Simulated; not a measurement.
# Ca4Au4Bi4, a composed functional: a self-consistent calculation at fixed positions

Program: an electronic-structure code (development build), plane waves with its own PAW datasets. The cell is a slab in vacuum. It was generated, and needn't be a real material.

## Input

Lengths are in Å, energies in eV and positions fractional. Keys for the starting density, mixing and convergence are left out.

```yaml
crystal:
  lattice:
    - [4.886382, 0.0, 0.0]
    - [-0.037858, 4.867885, 0.0]
    - [0.0, 0.0, 29.71395732]
  atoms:
    - { symbol: Ca, position: [0.072621, 0.114706, 0.28606085] }
    - { symbol: Ca, position: [0.630917, 0.597192, 0.41212306] }
    - { symbol: Ca, position: [0.147562, 0.165136, 0.51919069] }
    - { symbol: Ca, position: [0.593834, 0.673047, 0.63574264] }
    - { symbol: Au, position: [0.106166, 0.618445, 0.34410102] }
    - { symbol: Au, position: [0.637554, 0.116811, 0.45444328] }
    - { symbol: Au, position: [0.087776, 0.590243, 0.57791471] }
    - { symbol: Au, position: [0.652864, 0.094147, 0.71393915] }
    - { symbol: Bi, position: [0.540638, 0.616436, 0.28817136] }
    - { symbol: Bi, position: [0.125403, 0.08301, 0.40475475] }
    - { symbol: Bi, position: [0.688313, 0.622692, 0.51814448] }
    - { symbol: Bi, position: [0.108841, 0.123932, 0.63896932] }
kpoints:
  mp_grid: { grid: [4, 4, 1], shift: [0.5, 0.5, 0.0] }
magnetization:
  spin_polarized: false
scf:
  occupations: { method: fermi_dirac, width: 0.0142 }
  lower_state_search: "off"
hamiltonian:
  pseudopotentials: { kind: paw }
  xc: { exchange: r2scan, correlation: pbe }
efield:
  axis: 3
  dipole_correction: true
basis:
  ecutwfc: 500
```

## Result

- Free energy: -109574.9513 eV per cell, -9131.2459 eV per atom (its zero depends on the PAW datasets)
- Energy extrapolated to zero smearing: -109574.9508 eV per cell
- Valence electrons: 176
- k-points at the start of the run: 8
- Spin: not polarised

Electrons near each atom are the smooth valence density's integral over a sphere (radii in Å: Ca 1.40, Au 1.40, Bi 1.40). The spheres may overlap, only waves up to 11 Å⁻¹ are summed, and the values aren't ionic charges.

| Atom | Electrons |
|---|---|
| Ca 1 | 8.33 |
| Ca 2 | 8.52 |
| Ca 3 | 8.44 |
| Ca 4 | 8.35 |
| Au 5 | 17.92 |
| Au 6 | 17.99 |
| Au 7 | 17.97 |
| Au 8 | 17.68 |
| Bi 9 | 12.90 |
| Bi 10 | 12.91 |
| Bi 11 | 12.96 |
| Bi 12 | 12.83 |

Long-wave Fourier components of the smooth valence density, as the integral over the cell of the density times exp(-iG·r), in electrons:

| h k l | d, Å | Re | Im |
|---|---|---|---|
| 0 0 1 | 29.714 | -117 | -9.68 |
| 0 0 2 | 14.857 | 9.99 | 7.41 |
| 0 0 3 | 9.905 | 32.5 | 1.46 |
| 0 0 4 | 7.428 | -4.23 | -3.61 |
| 0 0 5 | 5.943 | -16.4 | -2.97 |
| 0 0 6 | 4.952 | -4.07 | 8.12 |
| 1 0 0 | 4.886 | 7.68 | 5.49 |
| 0 1 0 | 4.868 | 0.94 | 1.29 |
| 1 0 1 | 4.822 | -23.1 | -7.34 |
| 1 0 -1 | 4.822 | 3.56 | 2.72 |
| 0 1 1 | 4.804 | 16.4 | 14.8 |
| 0 1 -1 | 4.804 | -9.93 | -18.1 |
| 1 0 2 | 4.642 | 8.23 | -0.47 |
| 1 0 -2 | 4.642 | 4.27 | 5.62 |

This state isn't known to be the ground state.
